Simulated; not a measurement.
# LuH2Au2Y2O4, a composed functional: a self-consistent calculation at fixed positions

Program: an electronic-structure code (development build), plane waves with its own PAW datasets. The cell is a stack of two films. It was generated, and needn't be a real material.

## Input

Lengths are in Å, energies in eV and positions fractional. Keys for the starting density, mixing and convergence are left out.

```yaml
crystal:
  lattice:
    - [3.588321, -0.004653, 0.132172]
    - [1.798189, -3.138673, 0.031215]
    - [0.565022, 0.172133, 15.592202]
  atoms:
    - { symbol: Lu, position: [0.025788, 0.255365, 0.093222] }
    - { symbol: H, position: [0.346199, 0.589682, 0.143717] }
    - { symbol: H, position: [0.710755, 0.913162, 0.052233] }
    - { symbol: Au, position: [0.380682, 0.305662, 0.665782] }
    - { symbol: Au, position: [0.751693, 0.628797, 0.258308] }
    - { symbol: "Y", position: [0.079698, 0.964984, 0.462578] }
    - { symbol: "Y", position: [0.058593, 0.96789, 0.870672] }
    - { symbol: O, position: [0.384367, 0.30251, 0.524131] }
    - { symbol: O, position: [0.702136, 0.640878, 0.932281] }
    - { symbol: O, position: [0.403663, 0.321366, 0.801741] }
    - { symbol: O, position: [0.728103, 0.63811, 0.396309] }
kpoints:
  mp_grid: { grid: [6, 6, 2], shift: [0.0, 0.0, 0.5] }
magnetization:
  spin_polarized: false
scf:
  occupations: { method: gaussian, width: 0.0376 }
  lower_state_search: "off"
hamiltonian:
  pseudopotentials: { kind: paw }
  xc: { exchange: { rpw86: 0.64, rpbe: 0.36 }, correlation: pbe }
basis:
  ecutwfc: 420
```

## Result

- Free energy: -51272.0830 eV per cell, -4661.0985 eV per atom (its zero depends on the PAW datasets)
- Energy extrapolated to zero smearing: -51272.0810 eV per cell
- Valence electrons: 111
- k-points at the start of the run: 36
- Spin: not polarised

Electrons near each atom are the smooth valence density's integral over a sphere (radii in Å: Lu 1.40, H 0.66, Au 1.40, Y 1.40, O 0.95). The spheres may overlap, only waves up to 11 Å⁻¹ are summed, and the values aren't ionic charges.

| Atom | Electrons |
|---|---|
| Lu 1 | 22.83 |
| H 2 | 0.65 |
| H 3 | 0.70 |
| Au 4 | 17.66 |
| Au 5 | 17.71 |
| Y 6 | 8.97 |
| Y 7 | 8.96 |
| O 8 | 5.68 |
| O 9 | 5.66 |
| O 10 | 5.67 |
| O 11 | 5.69 |

Long-wave Fourier components of the smooth valence density, as its integral over the cell times exp(-iG·r), in electrons:

| h k l | d, Å | Re | Im |
|---|---|---|---|
| 0 0 1 | 15.558 | 5.28 | -6.55 |
| 0 0 2 | 7.779 | -2.31 | -10.8 |
| 0 0 3 | 5.186 | -4.21 | -6.64 |
| 0 0 4 | 3.889 | -9.97 | -0.50 |
| 0 1 0 | 3.136 | -11.9 | -18.4 |
| 1 1 0 | 3.115 | -14.3 | -14.4 |
| 0 0 5 | 3.112 | -28.4 | -28.4 |
| 1 0 0 | 3.105 | 8.54 | 0.08 |
| 1 0 1 | 3.089 | 40.5 | -13.2 |
| 0 1 -1 | 3.087 | -12.6 | -12.0 |
| 1 1 1 | 3.086 | -31.6 | -12.6 |
| 0 1 1 | 3.061 | 15.0 | 0.84 |
| 1 1 -1 | 3.024 | 31.4 | -29.7 |
| 1 0 -1 | 3.002 | -3.11 | 23.4 |

This state isn't known to be the ground state.
